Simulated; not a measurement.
# Co5Dy, PBEsol: a self-consistent calculation at fixed positions

Program: an electronic-structure code (development build), plane waves with its own PAW datasets. The cell is a known structure type with other elements put in, at an estimated volume. It was generated, and needn't be a real material.

## Input

Lengths are in Å, energies in eV and positions fractional. Keys for the starting density, mixing and convergence are left out.

```yaml
crystal:
  lattice:
    - [2.464102, 4.26795, 0.0]
    - [-2.464102, 4.26795, 0.0]
    - [0.0, 0.0, 3.944831]
  atoms:
    - { symbol: Co, position: [0.5, 0.5, 0.5] }
    - { symbol: Co, position: [0.5, 0.0, 0.5] }
    - { symbol: Co, position: [0.0, 0.5, 0.5] }
    - { symbol: Co, position: [0.3333, 0.3334, 0.0] }
    - { symbol: Co, position: [0.6666, 0.6667, 0.0] }
    - { symbol: Dy, position: [0.0, 0.0, 0.0] }
kpoints:
  mp_grid: { grid: [4, 4, 5], shift: [0.0, 0.0, 0.0] }
magnetization:
  spin_polarized: false
scf:
  occupations: { method: fermi_dirac, width: 0.0462 }
  lower_state_search: "off"
hamiltonian:
  pseudopotentials: { kind: paw }
  xc: pbesol
basis:
  ecutwfc: 420
```

## Result

- Free energy: -35957.0873 eV per cell, -5992.8479 eV per atom (its zero depends on the PAW datasets)
- Energy extrapolated to zero smearing: -35956.9356 eV per cell
- Valence electrons: 105
- k-points at the start of the run: 21
- Spin: not polarised

Electrons near each atom are the smooth valence density's integral over a sphere (radii in Å: Co 1.39, Dy 1.40). The spheres may overlap, only waves up to 11 Å⁻¹ are summed, and the values aren't ionic charges.

| Atom | Electrons |
|---|---|
| Co 1 | 16.93 |
| Co 2 | 16.92 |
| Co 3 | 16.92 |
| Co 4 | 16.91 |
| Co 5 | 16.91 |
| Dy 6 | 17.94 |

Long-wave Fourier components of the smooth valence density, as its integral over the cell times exp(-iG·r), in electrons:

| h k l | d, Å | Re | Im |
|---|---|---|---|
| 1 1 0 | 4.268 | -13.5 | 0.00 |
| 0 1 0 | 4.268 | -13.5 | 0.00 |
| 1 0 0 | 4.268 | -13.5 | 0.00 |
| 0 0 1 | 3.945 | 0.84 | 0.00 |
| 1 1 1 | 2.897 | 12.3 | 0.00 |
| 1 1 -1 | 2.897 | 12.3 | 0.00 |
| 0 1 1 | 2.897 | 12.3 | 0.00 |
| 0 1 -1 | 2.897 | 12.3 | 0.00 |
| 1 0 1 | 2.897 | 12.3 | 0.00 |
| 1 0 -1 | 2.897 | 12.3 | 0.00 |
| 1 2 0 | 2.464 | 21.9 | -0.01 |
| 2 1 0 | 2.464 | 21.9 | 0.01 |
| 1 -1 0 | 2.464 | 21.9 | 0.01 |
| 2 2 0 | 2.134 | 29.3 | 0.00 |

This state isn't known to be the ground state.
